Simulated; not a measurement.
# F6ZrV, PBEsol: a self-consistent calculation at fixed positions

Program: an electronic-structure code (development build), plane waves with its own PAW datasets. The cell is strained, with displaced atoms. It was generated, and needn't be a real material.

## Input

Lengths are in Å, energies in eV and positions fractional. Keys for the starting density, mixing and convergence are left out.

```yaml
crystal:
  lattice:
    - [0.024783, 3.832827, 4.091785]
    - [4.139628, -0.002651, 4.119219]
    - [4.062033, 3.782666, 0.074943]
  atoms:
    - { symbol: F, position: [0.237919, 0.774809, 0.259712] }
    - { symbol: F, position: [0.227285, 0.790448, 0.742046] }
    - { symbol: F, position: [0.774299, 0.249552, 0.728148] }
    - { symbol: F, position: [0.779289, 0.256124, 0.237877] }
    - { symbol: F, position: [0.255842, 0.243763, 0.769734] }
    - { symbol: F, position: [0.742269, 0.762951, 0.270044] }
    - { symbol: Zr, position: [0.98006, 0.016627, 0.990345] }
    - { symbol: V, position: [0.485445, 0.524086, 0.507091] }
kpoints:
  mp_grid: { grid: [4, 4, 4], shift: [0.0, 0.5, 0.0] }
magnetization:
  spin_polarized: true
scf:
  occupations: { method: fermi_dirac }
hamiltonian:
  pseudopotentials: { kind: paw }
  xc: pbesol
basis:
  ecutwfc: 420
```

## Result

- Free energy: -11824.8324 eV per cell, -1478.1041 eV per atom (its zero depends on the PAW datasets)
- Energy extrapolated to zero smearing: -11824.8315 eV per cell
- Valence electrons: 67
- k-points at the start of the run: 32
- Spin: collinear
- Total spin moment of the cell: about 3.0 μB

Electrons near each atom are the smooth valence density's integral over a sphere (radii in Å: F 0.96, Zr 1.40, V 1.40). The spheres may overlap, only waves up to 11 Å⁻¹ are summed, and the values aren't ionic charges. The spin moments are the program's own, from other spheres that don't overlap.

| Atom | Electrons | Spin moment, μB |
|---|---|---|
| F 1 | 6.79 | 0.02 |
| F 2 | 6.77 | 0.00 |
| F 3 | 6.87 | 0.00 |
| F 4 | 6.73 | 0.00 |
| F 5 | 6.73 | 0.01 |
| F 6 | 6.75 | 0.01 |
| Zr 7 | 11.05 | 0.04 |
| V 8 | 12.59 | 1.99 |

Long-wave Fourier components of the smooth valence density, as its integral over the cell times exp(-iG·r), in electrons:

| h k l | d, Å | Re | Im |
|---|---|---|---|
| 0 1 0 | 4.636 | 1.15 | 0.41 |
| 1 1 1 | 4.633 | -3.19 | 1.71 |
| 1 0 0 | 4.601 | 0.90 | -0.08 |
| 0 0 1 | 4.522 | -3.21 | 0.85 |
| 0 1 1 | 4.087 | 29.4 | -3.51 |
| 1 1 0 | 4.067 | 29.5 | -3.73 |
| 1 0 1 | 3.809 | 28.6 | 0.84 |
| 1 2 1 | 2.920 | 3.09 | 0.56 |
| 1 0 -1 | 2.847 | 2.88 | 0.17 |
| 1 -1 0 | 2.805 | 3.12 | 1.80 |
| 2 1 1 | 2.797 | 2.58 | 2.38 |
| 1 1 2 | 2.768 | 2.37 | -2.32 |
| 0 1 -1 | 2.763 | 2.49 | -3.78 |
| 0 2 1 | 2.470 | -0.80 | 1.84 |

This state isn't known to be the ground state.
